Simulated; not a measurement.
# Ca7N2Ta3, PBE with spin-orbit coupling: a self-consistent calculation at fixed positions

Program: an electronic-structure code (development build), plane waves with its own PAW datasets. The cell is a known structure type with other elements put in, then strained and with its atoms displaced. It was generated, and needn't be a real material.

## Input

Lengths are in Å, energies in eV and positions fractional. Keys for the starting density, mixing and convergence are left out.

```yaml
crystal:
  lattice:
    - [4.528112, 0.049564, 0.116157]
    - [2.138829, -11.882686, 0.055899]
    - [-0.115683, -0.000859, -4.656175]
  atoms:
    - { symbol: Ca, position: [0.989328, 0.996172, 0.988656] }
    - { symbol: "N", position: [0.106632, 0.793208, 0.992528] }
    - { symbol: "N", position: [0.878379, 0.20988, 0.998287] }
    - { symbol: Ca, position: [0.421549, 0.195578, 0.001434] }
    - { symbol: Ca, position: [0.601296, 0.801074, 0.999596] }
    - { symbol: Ca, position: [0.19414, 0.598482, 0.996491] }
    - { symbol: Ca, position: [0.813153, 0.398253, 0.01894] }
    - { symbol: Ta, position: [0.286455, 0.420956, 0.508839] }
    - { symbol: Ta, position: [0.738927, 0.584943, 0.508779] }
    - { symbol: Ta, position: [0.499757, 0.996603, 0.513998] }
    - { symbol: Ca, position: [0.086833, 0.797207, 0.495814] }
    - { symbol: Ca, position: [0.917776, 0.203694, 0.503351] }
kpoints:
  mp_grid: { grid: [4, 2, 4], shift: [0.5, 0.5, 0.0] }
magnetization:
  noncollinear: true
  spin_orbit: true
scf:
  occupations: { method: methfessel_paxton, width: 0.0386 }
hamiltonian:
  pseudopotentials: { kind: paw_fr }
  xc: pbe
basis:
  ecutwfc: 420
```

## Result

- Free energy: -43344.5773 eV per cell, -3612.0481 eV per atom (its zero depends on the PAW datasets)
- Energy extrapolated to zero smearing: -43344.5776 eV per cell
- Valence electrons: 119
- k-points at the start of the run: 16
- Spin: spinor wavefunctions, with every site's spin moment under 0.01 μB

Electrons near each atom are the smooth valence density's integral over a sphere (radii in Å: Ca 1.40, N 1.02, Ta 1.40). The spheres may overlap, only waves up to 11 Å⁻¹ are summed, and the values aren't ionic charges.

| Atom | Electrons |
|---|---|
| Ca 1 | 8.69 |
| N 2 | 4.84 |
| N 3 | 4.86 |
| Ca 4 | 8.84 |
| Ca 5 | 8.80 |
| Ca 6 | 8.73 |
| Ca 7 | 8.74 |
| Ta 8 | 11.04 |
| Ta 9 | 11.04 |
| Ta 10 | 11.02 |
| Ca 11 | 8.74 |
| Ca 12 | 8.72 |

Long-wave Fourier components of the smooth valence density, as its integral over the cell times exp(-iG·r), in electrons:

| h k l | d, Å | Re | Im |
|---|---|---|---|
| 0 1 0 | 11.905 | -0.81 | 0.76 |
| 0 2 0 | 5.953 | 0.20 | 0.51 |
| 0 0 1 | 4.652 | 3.02 | 1.88 |
| 1 0 0 | 4.461 | 7.72 | 1.63 |
| 1 1 0 | 4.426 | 1.84 | 1.87 |
| 0 1 -1 | 4.333 | 5.68 | -1.44 |
| 0 1 1 | 4.332 | 4.57 | 0.65 |
| 0 3 0 | 3.969 | -9.33 | 1.12 |
| 1 -1 0 | 3.966 | -6.65 | -0.21 |
| 1 2 0 | 3.894 | -3.41 | -1.27 |
| 0 2 -1 | 3.666 | -13.2 | -1.12 |
| 0 2 1 | 3.664 | -11.4 | 1.49 |
| 1 -2 0 | 3.315 | -9.85 | -1.08 |
| 1 0 -1 | 3.303 | 4.09 | 1.64 |

A later search on this cell and these settings reached a state 34 meV per atom lower, so the state above isn't the ground state.
